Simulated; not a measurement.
# LuAl8Fe4, LDA: a self-consistent calculation at fixed positions

Program: an electronic-structure code (development build), plane waves with its own PAW datasets. The cell is a slab in vacuum. It was generated, and needn't be a real material.

## Input

Lengths are in Å, energies in eV and positions fractional. Keys for the starting density, mixing and convergence are left out.

```yaml
crystal:
  lattice:
    - [5.124291, 0.0, 0.0]
    - [2.626793, 6.161196, 0.0]
    - [0.0, 0.0, 14.897072]
  atoms:
    - { symbol: Lu, position: [0.577392, 0.996327, 0.310002] }
    - { symbol: Al, position: [0.199681, 0.86196, 0.223483] }
    - { symbol: Al, position: [0.030479, 0.229243, 0.208635] }
    - { symbol: Al, position: [0.021966, 0.179763, 0.414085] }
    - { symbol: Al, position: [0.256601, 0.788631, 0.413482] }
    - { symbol: Al, position: [0.969187, 0.389773, 0.032246] }
    - { symbol: Al, position: [0.328554, 0.671258, 0.048688] }
    - { symbol: Al, position: [0.803599, 0.63184, 0.182283] }
    - { symbol: Al, position: [0.471726, 0.313045, 0.166292] }
    - { symbol: Fe, position: [0.414884, 0.003742, 0.096656] }
    - { symbol: Fe, position: [0.115584, 0.526923, 0.302463] }
    - { symbol: Fe, position: [0.930543, 0.00962, 0.105955] }
    - { symbol: Fe, position: [0.627274, 0.523769, 0.304652] }
kpoints:
  mp_grid: { grid: [4, 3, 1], shift: [0.0, 0.5, 0.0] }
magnetization:
  spin_polarized: false
scf:
  occupations: { method: methfessel_paxton, width: 0.0189 }
  lower_state_search: "off"
hamiltonian:
  pseudopotentials: { kind: paw }
  xc: lda
basis:
  ecutwfc: 420
```

## Result

- Free energy: -36267.6493 eV per cell, -2789.8192 eV per atom (its zero depends on the PAW datasets)
- Energy extrapolated to zero smearing: -36267.6492 eV per cell
- Valence electrons: 113
- k-points at the start of the run: 7
- Spin: not polarised

Electrons near each atom are the smooth valence density's integral over a sphere (radii in Å: Lu 1.40, Al 1.40, Fe 1.40). The spheres may overlap, only waves up to 11 Å⁻¹ are summed, and the values aren't ionic charges.

| Atom | Electrons |
|---|---|
| Lu 1 | 22.91 |
| Al 2 | 2.59 |
| Al 3 | 2.65 |
| Al 4 | 1.87 |
| Al 5 | 1.99 |
| Al 6 | 1.79 |
| Al 7 | 1.92 |
| Al 8 | 2.43 |
| Al 9 | 2.21 |
| Fe 10 | 15.68 |
| Fe 11 | 15.66 |
| Fe 12 | 15.87 |
| Fe 13 | 15.72 |

Long-wave Fourier components of the smooth valence density, as its integral over the cell times exp(-iG·r), in electrons:

| h k l | d, Å | Re | Im |
|---|---|---|---|
| 0 0 1 | 14.897 | 10.3 | -86.1 |
| 0 0 2 | 7.449 | -32.5 | 2.05 |
| 0 1 0 | 6.161 | 21.1 | 3.72 |
| 0 1 1 | 5.694 | 24.5 | -13.4 |
| 0 1 -1 | 5.694 | 16.9 | 7.48 |
| 0 0 3 | 4.966 | 30.9 | -4.71 |
| 1 1 0 | 4.749 | -15.9 | 2.83 |
| 0 1 2 | 4.747 | 8.17 | -30.2 |
| 0 1 -2 | 4.747 | 17.6 | 22.8 |
| 1 0 0 | 4.714 | -13.9 | 5.95 |
| 1 1 1 | 4.525 | 10.8 | 11.0 |
| 1 1 -1 | 4.525 | 0.95 | -19.4 |
| 1 0 1 | 4.494 | 13.5 | 8.93 |
| 1 0 -1 | 4.494 | -1.09 | -17.9 |

This state isn't known to be the ground state.
